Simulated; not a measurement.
# InDyPd2, r2SCAN: a self-consistent calculation at fixed positions

Program: an electronic-structure code (development build), plane waves with its own PAW datasets. The cell is a known structure type with other elements put in, at an estimated volume. It was generated, and needn't be a real material.

## Input

Lengths are in Å, energies in eV and positions fractional. Keys for the starting density, mixing and convergence are left out.

```yaml
crystal:
  lattice:
    - [0.0, 3.34765372, 3.34765372]
    - [3.34765372, 0.0, 3.34765372]
    - [3.34765372, 3.34765372, 0.0]
  atoms:
    - { symbol: In, position: [0.5, 0.5, 0.5] }
    - { symbol: Dy, position: [0.0, 0.0, 0.0] }
    - { symbol: Pd, position: [0.25, 0.25, 0.25] }
    - { symbol: Pd, position: [0.75, 0.75, 0.75] }
kpoints:
  mp_grid: { grid: [5, 5, 5], shift: [0.0, 0.0, 0.0] }
magnetization:
  spin_polarized: true
scf:
  occupations: { method: fermi_dirac, width: 0.0111 }
hamiltonian:
  pseudopotentials: { kind: paw }
  xc: r2scan
basis:
  ecutwfc: 500
```

## Result

- Free energy: -30204.7659 eV per cell, -7551.1915 eV per atom (its zero depends on the PAW datasets)
- Energy extrapolated to zero smearing: -30204.7648 eV per cell
- Valence electrons: 69
- k-points at the start of the run: 63 (the crystal's symmetry wasn't imposed)
- Spin: collinear
- Total spin moment of the cell: about 4.9 μB

Electrons near each atom are the smooth valence density's integral over a sphere (radii in Å: In 1.40, Dy 1.40, Pd 1.40). The spheres may overlap, only waves up to 11 Å⁻¹ are summed, and the values aren't ionic charges. The spin moments are the program's own, from other spheres that don't overlap.

| Atom | Electrons | Spin moment, μB |
|---|---|---|
| In 1 | 11.57 | -0.01 |
| Dy 2 | 17.87 | 4.85 |
| Pd 3 | 17.38 | -0.01 |
| Pd 4 | 17.38 | -0.01 |

Long-wave Fourier components of the smooth valence density, as the integral over the cell of the density times exp(-iG·r), in electrons:

| h k l | d, Å | Re | Im |
|---|---|---|---|
| 0 0 1 | 3.865 | 5.51 | 0.00 |
| 0 1 0 | 3.865 | 5.51 | 0.00 |
| 1 0 0 | 3.865 | 5.51 | 0.00 |
| 1 1 1 | 3.865 | 5.51 | 0.00 |
| 0 1 1 | 3.348 | -3.57 | 0.00 |
| 1 0 1 | 3.348 | -3.57 | 0.00 |
| 1 1 0 | 3.348 | -3.57 | 0.00 |
| 0 1 -1 | 2.367 | 34.7 | 0.00 |
| 1 0 -1 | 2.367 | 34.7 | 0.00 |
| 1 1 2 | 2.367 | 34.7 | 0.00 |
| 1 2 1 | 2.367 | 34.7 | 0.00 |
| 1 -1 0 | 2.367 | 34.7 | 0.00 |
| 2 1 1 | 2.367 | 34.7 | 0.00 |
| 0 1 2 | 2.019 | 3.88 | 0.00 |

This state isn't known to be the ground state. An open f shell has many self-consistent states, and a run often ends in a higher one.
